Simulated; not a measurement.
# VF3K, a composed functional: a self-consistent calculation at fixed positions

Program: an electronic-structure code (development build), plane waves with its own PAW datasets. The cell matches entry 4344527 of the Crystallography Open Database, at 0.993 times its volume per atom.

## Input

Lengths are in Å, energies in eV and positions fractional. Keys for the starting density, mixing and convergence are left out.

```yaml
crystal:
  lattice:
    - [4.120811, 0.0, 0.0]
    - [0.0, 4.120811, 0.0]
    - [0.0, 0.0, 4.120811]
  atoms:
    - { symbol: V, position: [0.5, 0.5, 0.5], spin: 2.0 }
    - { symbol: F, position: [0.5, 0.5, 0.0], spin: 0.0 }
    - { symbol: F, position: [0.0, 0.5, 0.5], spin: 0.0 }
    - { symbol: F, position: [0.5, 0.0, 0.5], spin: 0.0 }
    - { symbol: K, position: [0.0, 0.0, 0.0], spin: 0.0 }
kpoints:
  mp_grid: { grid: [3, 3, 3], shift: [0, 0, 0] }
magnetization:
  spin_polarized: true
scf:
  occupations: { method: cold, width: 0.117 }
hamiltonian:
  pseudopotentials: { kind: paw }
  xc:
    exchange: pbe
    correlation: pbe
    exx: { coeff: 0.171, omega: 0.317 }
basis:
  ecutwfc: 420
```

## Result

The hybrid ran on the mesh above. Its free energy and density were then corrected to a 5×5×5 mesh, by adding the change that a PBE run showed between the two meshes.

- Free energy: -6880.5467 eV per cell, -1376.1093 eV per atom (its zero depends on the PAW datasets)
- Valence electrons: 43
- k-points at the start of the run: 4
- Spin: collinear
- Total spin moment of the cell: about 3.0 μB

Electrons near each atom are the smooth valence density's integral over a sphere (radii in Å: V 1.40, F 0.96, K 1.40). The spheres may overlap, only waves up to 11 Å⁻¹ are summed, and the values aren't ionic charges. The spin moments are the program's own, from other spheres that don't overlap.

| Atom | Electrons | Spin moment, μB |
|---|---|---|
| V 1 | 12.38 | 2.24 |
| F 2 | 6.77 | 0.03 |
| F 3 | 6.77 | 0.03 |
| F 4 | 6.77 | 0.03 |
| K 5 | 7.83 | 0.00 |

Long-wave Fourier components of the smooth valence density, as its integral over the cell times exp(-iG·r), in electrons:

| h k l | d, Å | Re | Im |
|---|---|---|---|
| 0 0 1 | 4.121 | -9.86 | 0.00 |
| 0 1 0 | 4.121 | -9.86 | 0.00 |
| 1 0 0 | 4.121 | -9.86 | 0.00 |
| 0 1 1 | 2.914 | 7.69 | 0.00 |
| 0 1 -1 | 2.914 | 7.69 | 0.00 |
| 1 0 1 | 2.914 | 7.69 | 0.00 |
| 1 0 -1 | 2.914 | 7.69 | 0.00 |
| 1 1 0 | 2.914 | 7.69 | 0.00 |
| 1 -1 0 | 2.914 | 7.69 | 0.00 |
| 1 1 1 | 2.379 | 11.1 | 0.00 |
| 1 1 -1 | 2.379 | 11.1 | 0.00 |
| 1 -1 1 | 2.379 | 11.1 | 0.00 |
| 1 -1 -1 | 2.379 | 11.1 | 0.00 |
| 0 0 2 | 2.060 | 21.6 | 0.00 |

This state isn't known to be the ground state.
